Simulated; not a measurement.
# Bi2O9SrTa2, PBE: a self-consistent calculation at fixed positions

Program: an electronic-structure code (development build), plane waves with its own PAW datasets. The cell is strained, with displaced atoms. It was generated, and needn't be a real material.

## Input

Lengths are in Å, energies in eV and positions fractional. Keys for the starting density, mixing and convergence are left out.

```yaml
crystal:
  lattice:
    - [-1.8083025, 1.79441265, 12.30730267]
    - [1.95831878, -2.14546728, 12.38556635]
    - [1.75886264, 2.09602743, -12.36213488]
  atoms:
    - { symbol: Bi, position: [0.19819421, 0.20174518, 0.99939157] }
    - { symbol: Bi, position: [0.7958611, 0.79979654, 0.99760538] }
    - { symbol: O, position: [0.49863809, 0.49511407, 0.99378328] }
    - { symbol: O, position: [0.34837173, 0.34723153, 0.99849462] }
    - { symbol: O, position: [0.65108658, 0.65456088, 0.99784615] }
    - { symbol: Sr, position: [0.00100373, 0.9947362, 0.9956993] }
    - { symbol: O, position: [0.74804918, 0.24856215, 0.49574891] }
    - { symbol: O, position: [0.24617561, 0.74670295, 0.49430601] }
    - { symbol: O, position: [0.57468066, 0.07023627, 0.49094606] }
    - { symbol: O, position: [0.07972766, 0.57126048, 0.50149156] }
    - { symbol: O, position: [0.42683802, 0.92563034, 0.50457078] }
    - { symbol: O, position: [0.91697002, 0.42813377, 0.49599951] }
    - { symbol: Ta, position: [0.41564987, 0.41322892, 0.00099684] }
    - { symbol: Ta, position: [0.57997053, 0.58216564, 0.98912383] }
kpoints:
  mp_grid: { grid: [5, 5, 7], shift: [0.0, 0.5, 0.5] }
magnetization:
  spin_polarized: false
scf:
  occupations: { method: fermi_dirac }
  lower_state_search: "off"
hamiltonian:
  pseudopotentials: { kind: paw }
  xc: pbe
basis:
  ecutwfc: 420
```

## Result

- Free energy: -53315.1428 eV per cell, -3808.2245 eV per atom (its zero depends on the PAW datasets)
- Energy extrapolated to zero smearing: -53315.1396 eV per cell
- Valence electrons: 120
- k-points at the start of the run: 88
- Spin: not polarised

Electrons near each atom are the smooth valence density's integral over a sphere (radii in Å: Bi 1.40, O 0.95, Sr 1.40, Ta 1.40). The spheres may overlap, only waves up to 11 Å⁻¹ are summed, and the values aren't ionic charges.

| Atom | Electrons |
|---|---|
| Bi 1 | 12.66 |
| Bi 2 | 12.67 |
| O 3 | 5.77 |
| O 4 | 6.01 |
| O 5 | 5.93 |
| Sr 6 | 8.14 |
| O 7 | 5.73 |
| O 8 | 5.73 |
| O 9 | 5.94 |
| O 10 | 5.85 |
| O 11 | 5.95 |
| O 12 | 5.85 |
| Ta 13 | 13.33 |
| Ta 14 | 13.09 |

Long-wave Fourier components of the smooth valence density, as the integral over the cell of the density times exp(-iG·r), in electrons:

| h k l | d, Å | Re | Im |
|---|---|---|---|
| 1 1 -1 | 12.342 | 1.73 | -0.09 |
| 2 2 -2 | 6.171 | 4.85 | 0.49 |
| 3 3 -3 | 4.114 | -21.0 | -0.21 |
| 0 1 -1 | 3.858 | -12.5 | 0.28 |
| 1 0 0 | 3.825 | -13.6 | -0.04 |
| 0 1 0 | 3.681 | -13.1 | -0.06 |
| 1 0 -1 | 3.668 | -12.9 | 0.11 |
| 1 2 -2 | 3.554 | -2.47 | -0.12 |
| 2 1 -1 | 3.478 | -4.33 | -0.52 |
| 1 2 -1 | 3.402 | -3.67 | -0.17 |
| 2 1 -2 | 3.372 | -3.51 | -0.52 |
| 2 3 -3 | 3.097 | 28.6 | -0.37 |
| 4 4 -4 | 3.086 | -11.8 | -0.19 |
| 3 2 -2 | 3.014 | 26.9 | 0.23 |

This state isn't known to be the ground state.
